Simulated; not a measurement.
# PbF6ZnFe2O4Tl2, r2SCAN +U: a self-consistent calculation at fixed positions

Program: an electronic-structure code (development build), plane waves with its own PAW datasets. The cell is a stack of two films. It was generated, and needn't be a real material.

## Input

Lengths are in Å, energies in eV and positions fractional. Keys for the starting density, mixing and convergence are left out.

```yaml
crystal:
  lattice:
    - [5.68735, 0.011323, -0.016157]
    - [-2.663408, -4.870736, -0.039951]
    - [-0.028225, 0.098187, 10.069764]
  atoms:
    - { symbol: Pb, position: [0.675748, 0.720769, 0.360283] }
    - { symbol: F, position: [0.030765, 0.734059, 0.240133] }
    - { symbol: F, position: [0.118497, 0.221695, 0.100268] }
    - { symbol: F, position: [0.904138, 0.149428, 0.412538] }
    - { symbol: F, position: [0.647214, 0.304449, 0.038305] }
    - { symbol: F, position: [0.528185, 0.819986, 0.17185] }
    - { symbol: F, position: [0.466632, 0.277632, 0.30387] }
    - { symbol: Zn, position: [0.340109, 0.016831, 0.129483] }
    - { symbol: Fe, position: [0.118876, 0.012815, 0.906622] }
    - { symbol: Fe, position: [0.771231, 0.366487, 0.784065] }
    - { symbol: O, position: [0.78713, 0.359568, 0.595844] }
    - { symbol: O, position: [0.440105, 0.218714, 0.828612] }
    - { symbol: O, position: [0.965035, 0.707299, 0.848676] }
    - { symbol: O, position: [0.967052, 0.208175, 0.848611] }
    - { symbol: Tl, position: [0.128864, 0.045041, 0.533593] }
    - { symbol: Tl, position: [0.455676, 0.704767, 0.648024] }
kpoints:
  mp_grid: { grid: [4, 4, 2], shift: [0.5, 0.5, 0.5] }
magnetization:
  spin_polarized: false
scf:
  occupations: { method: cold, width: 0.1699 }
  lower_state_search: "off"
hamiltonian:
  pseudopotentials: { kind: paw }
  xc: r2scan
  hubbard:
    projectors: all-electron-ortho-atomic
    sites: [{ species: Fe, l: d, u_eff: 4.19 }]
basis:
  ecutwfc: 500
```

## Result

- Free energy: -54252.2528 eV per cell, -3390.7658 eV per atom (its zero depends on the PAW datasets)
- Energy extrapolated to zero smearing: -54252.2528 eV per cell
- Valence electrons: 150
- k-points at the start of the run: 16
- Spin: not polarised

Electrons near each atom are the smooth valence density's integral over a sphere (radii in Å: Pb 1.40, F 0.96, Zn 1.40, Fe 1.40, O 0.95, Tl 1.40). The spheres may overlap, only waves up to 11 Å⁻¹ are summed, and the values aren't ionic charges.

| Atom | Electrons |
|---|---|
| Pb 1 | 11.93 |
| F 2 | 6.68 |
| F 3 | 6.61 |
| F 4 | 6.77 |
| F 5 | 6.65 |
| F 6 | 6.72 |
| F 7 | 6.71 |
| Zn 8 | 11.51 |
| Fe 9 | 17.17 |
| Fe 10 | 16.88 |
| O 11 | 5.44 |
| O 12 | 5.69 |
| O 13 | 5.85 |
| O 14 | 5.64 |
| Tl 15 | 11.31 |
| Tl 16 | 11.13 |

Eigenvalues of the Hubbard occupation matrices (for one spin):

- Fe 9 3d: 0.29 0.31 0.55 0.97 0.98
- Fe 10 3d: 0.28 0.39 0.47 0.96 0.97

Long-wave Fourier components of the smooth valence density, as its integral over the cell times exp(-iG·r), in electrons:

| h k l | d, Å | Re | Im |
|---|---|---|---|
| 0 0 1 | 10.068 | 9.23 | 6.45 |
| 0 0 2 | 5.034 | -12.4 | 8.91 |
| 1 0 0 | 4.984 | 5.64 | 4.02 |
| 0 1 0 | 4.865 | 20.4 | -16.8 |
| 1 -1 0 | 4.835 | 10.2 | -25.9 |
| 1 0 -1 | 4.492 | 12.0 | -26.4 |
| 1 0 1 | 4.442 | -2.84 | 1.38 |
| 0 1 -1 | 4.414 | -4.75 | -2.33 |
| 1 -1 1 | 4.368 | -2.27 | -30.7 |
| 1 -1 -1 | 4.349 | -12.4 | -10.1 |
| 0 1 1 | 4.347 | 24.9 | -24.0 |
| 1 0 -2 | 3.567 | 28.4 | -33.1 |
| 0 1 -2 | 3.533 | 10.6 | -9.94 |
| 1 0 2 | 3.517 | -4.01 | 10.0 |

This state isn't known to be the ground state.
